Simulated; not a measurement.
# Cl8Ba4, r2SCAN: a self-consistent calculation at fixed positions

Program: an electronic-structure code (development build), plane waves with its own PAW datasets. The cell is a known structure type with other elements put in, then strained and with its atoms displaced. It was generated, and needn't be a real material.

## Input

Lengths are in Å, energies in eV and positions fractional. Keys for the starting density, mixing and convergence are left out.

```yaml
crystal:
  lattice:
    - [7.954585, 0.006201, -0.022069]
    - [0.003713, 4.767846, 0.007076]
    - [-0.02645, 0.014163, 9.486661]
  atoms:
    - { symbol: Cl, position: [0.029797, 0.244015, 0.832679] }
    - { symbol: Cl, position: [0.467935, 0.745721, 0.348338] }
    - { symbol: Cl, position: [0.512061, 0.238476, 0.652446] }
    - { symbol: Cl, position: [0.986121, 0.757183, 0.165066] }
    - { symbol: Ba, position: [0.241854, 0.254683, 0.113114] }
    - { symbol: Ba, position: [0.255736, 0.73644, 0.624294] }
    - { symbol: Ba, position: [0.74085, 0.240422, 0.385493] }
    - { symbol: Ba, position: [0.729832, 0.75243, 0.885737] }
    - { symbol: Cl, position: [0.120787, 0.249927, 0.421451] }
    - { symbol: Cl, position: [0.352014, 0.766627, 0.923242] }
    - { symbol: Cl, position: [0.657896, 0.25927, 0.074253] }
    - { symbol: Cl, position: [0.84435, 0.744229, 0.566725] }
kpoints:
  mp_grid: { grid: [3, 4, 2], shift: [0.5, 0.0, 0.5] }
magnetization:
  spin_polarized: false
scf:
  occupations: { method: fermi_dirac, width: 0.0155 }
  lower_state_search: "off"
hamiltonian:
  pseudopotentials: { kind: paw }
  xc: r2scan
basis:
  ecutwfc: 500
```

## Result

- Free energy: -32561.0228 eV per cell, -2713.4186 eV per atom (its zero depends on the PAW datasets)
- Energy extrapolated to zero smearing: -32561.0228 eV per cell
- Valence electrons: 96
- k-points at the start of the run: 12
- Spin: not polarised

Electrons near each atom are the smooth valence density's integral over a sphere (radii in Å: Cl 1.28, Ba 1.40). The spheres may overlap, only waves up to 11 Å⁻¹ are summed, and the values aren't ionic charges.

| Atom | Electrons |
|---|---|
| Cl 1 | 6.22 |
| Cl 2 | 6.23 |
| Cl 3 | 6.25 |
| Cl 4 | 6.23 |
| Ba 5 | 7.30 |
| Ba 6 | 7.31 |
| Ba 7 | 7.33 |
| Ba 8 | 7.30 |
| Cl 9 | 6.27 |
| Cl 10 | 6.30 |
| Cl 11 | 6.28 |
| Cl 12 | 6.27 |

Long-wave Fourier components of the smooth valence density, as the integral over the cell of the density times exp(-iG·r), in electrons:

| h k l | d, Å | Re | Im |
|---|---|---|---|
| 0 0 1 | 9.486 | -0.74 | 0.12 |
| 1 0 0 | 7.955 | -0.39 | -0.37 |
| 1 0 -1 | 6.112 | -1.08 | 0.85 |
| 1 0 1 | 6.079 | 0.91 | -2.70 |
| 0 1 0 | 4.768 | 0.52 | -0.03 |
| 0 0 2 | 4.743 | 6.64 | 0.53 |
| 0 1 1 | 4.265 | -6.15 | 0.33 |
| 0 1 -1 | 4.255 | 7.08 | -0.27 |
| 1 1 0 | 4.092 | 0.50 | -1.53 |
| 1 -1 0 | 4.087 | -0.68 | 2.00 |
| 1 0 -2 | 4.084 | 4.69 | 2.55 |
| 1 0 2 | 4.064 | -6.91 | 1.69 |
| 2 0 0 | 3.977 | -6.53 | -1.95 |
| 1 -1 -1 | 3.761 | 3.45 | -0.70 |

This state isn't known to be the ground state.
